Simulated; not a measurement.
# Zn6Ge3La2, r2SCAN: a self-consistent calculation at fixed positions

Program: an electronic-structure code (development build), plane waves with its own PAW datasets. The cell matches entry 1533546 of the Crystallography Open Database, at 1.031 times its volume per atom.

## Input

Lengths are in Å, energies in eV and positions fractional. Keys for the starting density, mixing and convergence are left out.

```yaml
crystal:
  lattice:
    - [7.787503, 0.0, 0.0]
    - [-3.893751, 6.744179, 0.0]
    - [0.0, 0.0, 4.191965]
  atoms:
    - { symbol: Zn, position: [0.188, 0.0, 0.0] }
    - { symbol: Zn, position: [0.812, 0.812, 0.0] }
    - { symbol: Zn, position: [0.0, 0.188, 0.0] }
    - { symbol: Ge, position: [0.3775, 0.0, 0.5] }
    - { symbol: Ge, position: [0.6225, 0.6225, 0.5] }
    - { symbol: Ge, position: [0.0, 0.3775, 0.5] }
    - { symbol: La, position: [0.3333, 0.6667, 0.0] }
    - { symbol: La, position: [0.6667, 0.3333, 0.0] }
    - { symbol: Zn, position: [0.7089, 0.0, 0.5] }
    - { symbol: Zn, position: [0.2911, 0.2911, 0.5] }
    - { symbol: Zn, position: [0.0, 0.7089, 0.5] }
kpoints:
  mp_grid: { grid: [3, 3, 4], shift: [0.0, 0.0, 0.5] }
magnetization:
  spin_polarized: false
scf:
  occupations: { method: gaussian, width: 0.0115 }
  lower_state_search: "off"
hamiltonian:
  pseudopotentials: { kind: paw }
  xc: r2scan
basis:
  ecutwfc: 500
```

## Result

- Free energy: -45397.6291 eV per cell, -4127.0572 eV per atom (its zero depends on the PAW datasets)
- Energy extrapolated to zero smearing: -45397.6291 eV per cell
- Valence electrons: 136
- k-points at the start of the run: 8
- Spin: not polarised

Electrons near each atom are the smooth valence density's integral over a sphere (radii in Å: Zn 1.40, Ge 1.40, La 1.40). The spheres may overlap, only waves up to 11 Å⁻¹ are summed, and the values aren't ionic charges.

| Atom | Electrons |
|---|---|
| Zn 1 | 11.40 |
| Zn 2 | 11.40 |
| Zn 3 | 11.40 |
| Ge 4 | 13.17 |
| Ge 5 | 13.17 |
| Ge 6 | 13.17 |
| La 7 | 8.16 |
| La 8 | 8.16 |
| Zn 9 | 11.19 |
| Zn 10 | 11.19 |
| Zn 11 | 11.19 |

Long-wave Fourier components of the smooth valence density, as its integral over the cell times exp(-iG·r), in electrons:

| h k l | d, Å | Re | Im |
|---|---|---|---|
| 1 0 0 | 6.744 | 10.5 | 0.00 |
| 0 1 0 | 6.744 | 10.5 | 0.00 |
| 1 -1 0 | 6.744 | 10.5 | 0.00 |
| 0 0 1 | 4.192 | -21.7 | 0.00 |
| 1 1 0 | 3.894 | -16.8 | -14.3 |
| 2 -1 0 | 3.894 | -16.8 | 14.3 |
| 1 -2 0 | 3.894 | -16.8 | -14.3 |
| 0 1 1 | 3.560 | 11.3 | 0.00 |
| 0 1 -1 | 3.560 | 11.3 | 0.00 |
| 1 0 1 | 3.560 | 11.3 | 0.00 |
| 1 0 -1 | 3.560 | 11.3 | 0.00 |
| 1 -1 1 | 3.560 | 11.3 | 0.00 |
| 1 -1 -1 | 3.560 | 11.3 | 0.00 |
| 2 0 0 | 3.372 | -4.19 | 0.00 |

This state isn't known to be the ground state.
